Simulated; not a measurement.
# Fe2O4H2, r2SCAN: a self-consistent calculation at fixed positions

Program: an electronic-structure code (development build), plane waves with its own PAW datasets. The cell is a known structure type with other elements put in, at an estimated volume. It was generated, and needn't be a real material.

## Input

Lengths are in Å, energies in eV and positions fractional. Keys for the starting density, mixing and convergence are left out.

```yaml
crystal:
  lattice:
    - [4.66078402, 0.0, 0.0]
    - [0.0, 4.1754998, 0.0]
    - [0.0, 0.0, 2.80024845]
  atoms:
    - { symbol: Fe, position: [0.0, 0.27452, 0.0] }
    - { symbol: Fe, position: [0.5, 0.72548, 0.5] }
    - { symbol: O, position: [0.342, 0.4985, 0.0] }
    - { symbol: O, position: [0.842, 0.5015, 0.5] }
    - { symbol: O, position: [0.64559, 0.99916, 0.0] }
    - { symbol: O, position: [0.14559, 0.00084, 0.5] }
    - { symbol: H, position: [0.527874, 0.18762, 0.0] }
    - { symbol: H, position: [0.027874, 0.81238, 0.5] }
kpoints:
  mp_grid: { grid: [4, 4, 6], shift: [0.5, 0.0, 0.5] }
magnetization:
  spin_polarized: false
scf:
  occupations: { method: fermi_dirac, width: 0.014 }
  lower_state_search: "off"
hamiltonian:
  pseudopotentials: { kind: paw }
  xc: r2scan
basis:
  ecutwfc: 500
```

## Result

- Free energy: -11276.7721 eV per cell, -1409.5965 eV per atom (its zero depends on the PAW datasets)
- Energy extrapolated to zero smearing: -11276.7692 eV per cell
- Valence electrons: 58
- k-points at the start of the run: 18
- Spin: not polarised

Electrons near each atom are the smooth valence density's integral over a sphere (radii in Å: Fe 1.40, O 0.95, H 0.66). The spheres may overlap, only waves up to 11 Å⁻¹ are summed, and the values aren't ionic charges.

| Atom | Electrons |
|---|---|
| Fe 1 | 17.19 |
| Fe 2 | 17.19 |
| O 3 | 5.83 |
| O 4 | 5.83 |
| O 5 | 5.99 |
| O 6 | 5.99 |
| H 7 | 1.12 |
| H 8 | 1.12 |

Long-wave Fourier components of the smooth valence density, as its integral over the cell times exp(-iG·r), in electrons:

| h k l | d, Å | Re | Im |
|---|---|---|---|
| 0 1 0 | 4.176 | -3.51 | 0.00 |
| 1 1 0 | 3.110 | 0.08 | -21.8 |
| 1 -1 0 | 3.110 | -0.08 | 21.8 |
| 1 0 1 | 2.400 | 10.1 | -0.19 |
| 1 0 -1 | 2.400 | 10.1 | -0.19 |
| 2 0 0 | 2.330 | 15.2 | -0.71 |
| 0 1 1 | 2.326 | 0.00 | -19.7 |
| 0 1 -1 | 2.326 | 0.00 | -19.7 |
| 0 2 0 | 2.088 | -4.26 | 0.00 |
| 1 1 1 | 2.081 | -3.42 | 10.4 |
| 1 1 -1 | 2.081 | -3.42 | 10.4 |
| 1 -1 1 | 2.081 | -3.42 | 10.4 |
| 1 -1 -1 | 2.081 | -3.42 | 10.4 |
| 2 1 0 | 2.035 | -1.50 | -11.9 |

This state isn't known to be the ground state.
